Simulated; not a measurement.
# Cs3, r2SCAN: a self-consistent calculation at fixed positions

Program: an electronic-structure code (development build), plane waves with its own PAW datasets. The system is an isolated atom, molecule or cluster in a periodic box.

## Input

Lengths are in Å, energies in eV and positions fractional. Keys for the starting density, mixing and convergence are left out.

```yaml
crystal:
  lattice:
    - [15.309483, 0.0, 0.0]
    - [0.0, 15.309483, 0.0]
    - [0.0, 0.0, 15.309483]
  atoms:
    - { symbol: Cs, position: [0.5, 0.5, 0.5] }
    - { symbol: Cs, position: [0.240599076, 0.5, 0.5] }
    - { symbol: Cs, position: [0.759400924, 0.5, 0.5] }
kpoints:
  mp_grid: { grid: [1, 1, 1], shift: [0.0, 0.0, 0.0] }
magnetization:
  spin_polarized: false
scf:
  occupations: { method: fermi_dirac, width: 0.0176 }
  lower_state_search: "off"
hamiltonian:
  pseudopotentials: { kind: paw }
  xc: r2scan
total_charge: 1
basis:
  ecutwfc: 500
```

## Result

- Free energy: -17054.0131 eV per cell, -5684.6710 eV per atom (its zero depends on the PAW datasets)
- Energy extrapolated to zero smearing: -17054.0131 eV per cell
- Valence electrons: 26
- k-points at the start of the run: 1
- Spin: not polarised

Electrons near each atom are the smooth valence density's integral over a sphere (radii in Å: Cs 1.40). The spheres may overlap, only waves up to 11 Å⁻¹ are summed, and the values aren't ionic charges.

| Atom | Electrons |
|---|---|
| Cs 1 | 6.65 |
| Cs 2 | 6.66 |
| Cs 3 | 6.66 |

Long-wave Fourier components of the smooth valence density, as its integral over the cell times exp(-iG·r), in electrons:

| h k l | d, Å | Re | Im |
|---|---|---|---|
| 0 0 1 | 15.309 | -24.8 | 0.00 |
| 0 1 0 | 15.309 | -24.8 | 0.00 |
| 1 0 0 | 15.309 | -7.55 | 0.00 |
| 0 1 1 | 10.825 | 23.7 | 0.00 |
| 0 1 -1 | 10.825 | 23.7 | 0.00 |
| 1 0 1 | 10.825 | 7.15 | 0.00 |
| 1 0 -1 | 10.825 | 7.15 | 0.00 |
| 1 1 0 | 10.825 | 7.15 | 0.00 |
| 1 -1 0 | 10.825 | 7.15 | 0.00 |
| 1 1 1 | 8.839 | -6.79 | 0.00 |
| 1 1 -1 | 8.839 | -6.79 | 0.00 |
| 1 -1 1 | 8.839 | -6.79 | 0.00 |
| 1 -1 -1 | 8.839 | -6.79 | 0.00 |
| 0 0 2 | 7.655 | 21.6 | 0.00 |

This state isn't known to be the ground state.
